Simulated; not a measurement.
# C4H8Cl4F4, PBE: a self-consistent calculation at fixed positions

Program: an electronic-structure code (development build), plane waves with its own PAW datasets. The cell is a slab in vacuum. It was generated, and needn't be a real material.

## Input

Lengths are in Å, energies in eV and positions fractional. Keys for the starting density, mixing and convergence are left out.

```yaml
crystal:
  lattice:
    - [4.919997, 0.0, 0.0]
    - [-2.115767, 7.799455, 0.0]
    - [0.0, 0.0, 15.364676]
  atoms:
    - { symbol: C, position: [0.304181, 0.061407, 0.089476] }
    - { symbol: C, position: [0.205505, 0.747016, 0.323268] }
    - { symbol: C, position: [0.588468, 0.642404, 0.117792] }
    - { symbol: C, position: [0.521188, 0.331705, 0.340888] }
    - { symbol: H, position: [0.279653, 0.126817, 0.025428] }
    - { symbol: H, position: [0.172661, 0.791712, 0.261049] }
    - { symbol: H, position: [0.671174, 0.748726, 0.068542] }
    - { symbol: H, position: [0.603401, 0.426583, 0.306902] }
    - { symbol: H, position: [0.52676, 0.100292, 0.111712] }
    - { symbol: H, position: [0.459075, 0.790942, 0.335736] }
    - { symbol: H, position: [0.357518, 0.587036, 0.109288] }
    - { symbol: H, position: [0.27666, 0.252833, 0.341356] }
    - { symbol: Cl, position: [0.11343, 0.147363, 0.166465] }
    - { symbol: Cl, position: [0.019801, 0.831341, 0.393569] }
    - { symbol: Cl, position: [0.783115, 0.486363, 0.118123] }
    - { symbol: Cl, position: [0.726126, 0.164478, 0.341049] }
    - { symbol: F, position: [0.206613, 0.870214, 0.096952] }
    - { symbol: F, position: [0.105892, 0.56425, 0.31899] }
    - { symbol: F, position: [0.655466, 0.708316, 0.199458] }
    - { symbol: F, position: [0.563736, 0.413137, 0.432107] }
kpoints:
  mp_grid: { grid: [4, 3, 1], shift: [0.5, 0.0, 0.0] }
magnetization:
  spin_polarized: false
scf:
  occupations: { method: fermi_dirac }
  lower_state_search: "off"
hamiltonian:
  pseudopotentials: { kind: paw }
  xc: pbe
basis:
  ecutwfc: 420
```

## Result

- Free energy: -8680.7453 eV per cell, -434.0373 eV per atom (its zero depends on the PAW datasets)
- Energy extrapolated to zero smearing: -8680.7453 eV per cell
- Valence electrons: 80
- k-points at the start of the run: 6
- Spin: not polarised

Electrons near each atom are the smooth valence density's integral over a sphere (radii in Å: C 1.06, H 0.66, Cl 1.28, F 0.96). The spheres may overlap, only waves up to 11 Å⁻¹ are summed, and the values aren't ionic charges.

| Atom | Electrons |
|---|---|
| C 1 | 4.35 |
| C 2 | 4.64 |
| C 3 | 4.68 |
| C 4 | 4.26 |
| H 5 | 0.81 |
| H 6 | 0.94 |
| H 7 | 0.83 |
| H 8 | 1.11 |
| H 9 | 0.85 |
| H 10 | 0.74 |
| H 11 | 0.85 |
| H 12 | 0.74 |
| Cl 13 | 6.35 |
| Cl 14 | 6.47 |
| Cl 15 | 6.36 |
| Cl 16 | 6.23 |
| F 17 | 6.70 |
| F 18 | 6.77 |
| F 19 | 6.83 |
| F 20 | 6.67 |

Long-wave Fourier components of the smooth valence density, as its integral over the cell times exp(-iG·r), in electrons:

| h k l | d, Å | Re | Im |
|---|---|---|---|
| 0 0 1 | 15.365 | 2.06 | -57.0 |
| 0 1 0 | 7.800 | -5.97 | 7.67 |
| 0 0 2 | 7.682 | -9.14 | -1.10 |
| 0 1 1 | 6.955 | 13.7 | 10.1 |
| 0 1 -1 | 6.955 | 0.55 | 0.28 |
| 0 1 2 | 5.473 | 8.76 | -10.2 |
| 0 1 -2 | 5.473 | -3.12 | 2.96 |
| 0 0 3 | 5.122 | 2.98 | -24.2 |
| 1 0 0 | 4.748 | -2.06 | -1.66 |
| 1 -1 0 | 4.630 | 2.75 | -19.8 |
| 1 0 1 | 4.537 | -0.25 | -4.61 |
| 1 0 -1 | 4.537 | 0.98 | -4.09 |
| 1 -1 1 | 4.433 | -5.72 | -0.76 |
| 1 -1 -1 | 4.433 | 13.7 | 0.47 |

This state isn't known to be the ground state.
